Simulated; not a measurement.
# YB6, r2SCAN: a self-consistent calculation at fixed positions

Program: an electronic-structure code (development build), plane waves with its own PAW datasets. The cell matches entry 1009054 of the Crystallography Open Database, at 1.012 times its volume per atom.

## Input

Lengths are in Å, energies in eV and positions fractional. Keys for the starting density, mixing and convergence are left out.

```yaml
crystal:
  lattice:
    - [4.12945653, 0.0, 0.0]
    - [0.0, 4.12945653, 0.0]
    - [0.0, 0.0, 4.12945653]
  atoms:
    - { symbol: "Y", position: [0.0, 0.0, 0.0] }
    - { symbol: B, position: [0.207, 0.5, 0.5] }
    - { symbol: B, position: [0.5, 0.207, 0.5] }
    - { symbol: B, position: [0.793, 0.5, 0.5] }
    - { symbol: B, position: [0.5, 0.793, 0.5] }
    - { symbol: B, position: [0.5, 0.5, 0.207] }
    - { symbol: B, position: [0.5, 0.5, 0.793] }
kpoints:
  mp_grid: { grid: [4, 4, 4], shift: [0.0, 0.0, 0.0] }
magnetization:
  spin_polarized: false
scf:
  occupations: { method: tetrahedron }
  lower_state_search: "off"
hamiltonian:
  pseudopotentials: { kind: paw }
  xc: r2scan
basis:
  ecutwfc: 500
```

## Result

- Free energy: -4802.0727 eV per cell, -686.0104 eV per atom (its zero depends on the PAW datasets)
- Valence electrons: 29
- k-points at the start of the run: 10
- Spin: not polarised

Electrons near each atom are the smooth valence density's integral over a sphere (radii in Å: Y 1.40, B 1.15). The spheres may overlap, only waves up to 11 Å⁻¹ are summed, and the values aren't ionic charges.

| Atom | Electrons |
|---|---|
| Y 1 | 8.67 |
| B 2 | 3.70 |
| B 3 | 3.70 |
| B 4 | 3.70 |
| B 5 | 3.70 |
| B 6 | 3.70 |
| B 7 | 3.70 |

Long-wave Fourier components of the smooth valence density, as its integral over the cell times exp(-iG·r), in electrons:

| h k l | d, Å | Re | Im |
|---|---|---|---|
| 0 0 1 | 4.130 | -0.12 | 0.00 |
| 0 1 0 | 4.130 | -0.12 | 0.00 |
| 1 0 0 | 4.130 | -0.12 | 0.00 |
| 0 1 1 | 2.920 | 6.26 | 0.00 |
| 0 1 -1 | 2.920 | 6.26 | 0.00 |
| 1 0 1 | 2.920 | 6.26 | 0.00 |
| 1 0 -1 | 2.920 | 6.26 | 0.00 |
| 1 1 0 | 2.920 | 6.26 | 0.00 |
| 1 -1 0 | 2.920 | 6.26 | 0.00 |
| 1 1 1 | 2.384 | 5.36 | 0.00 |
| 1 1 -1 | 2.384 | 5.36 | 0.00 |
| 1 -1 1 | 2.384 | 5.36 | 0.00 |
| 1 -1 -1 | 2.384 | 5.36 | 0.00 |
| 0 0 2 | 2.065 | 4.43 | 0.00 |

This state isn't known to be the ground state.
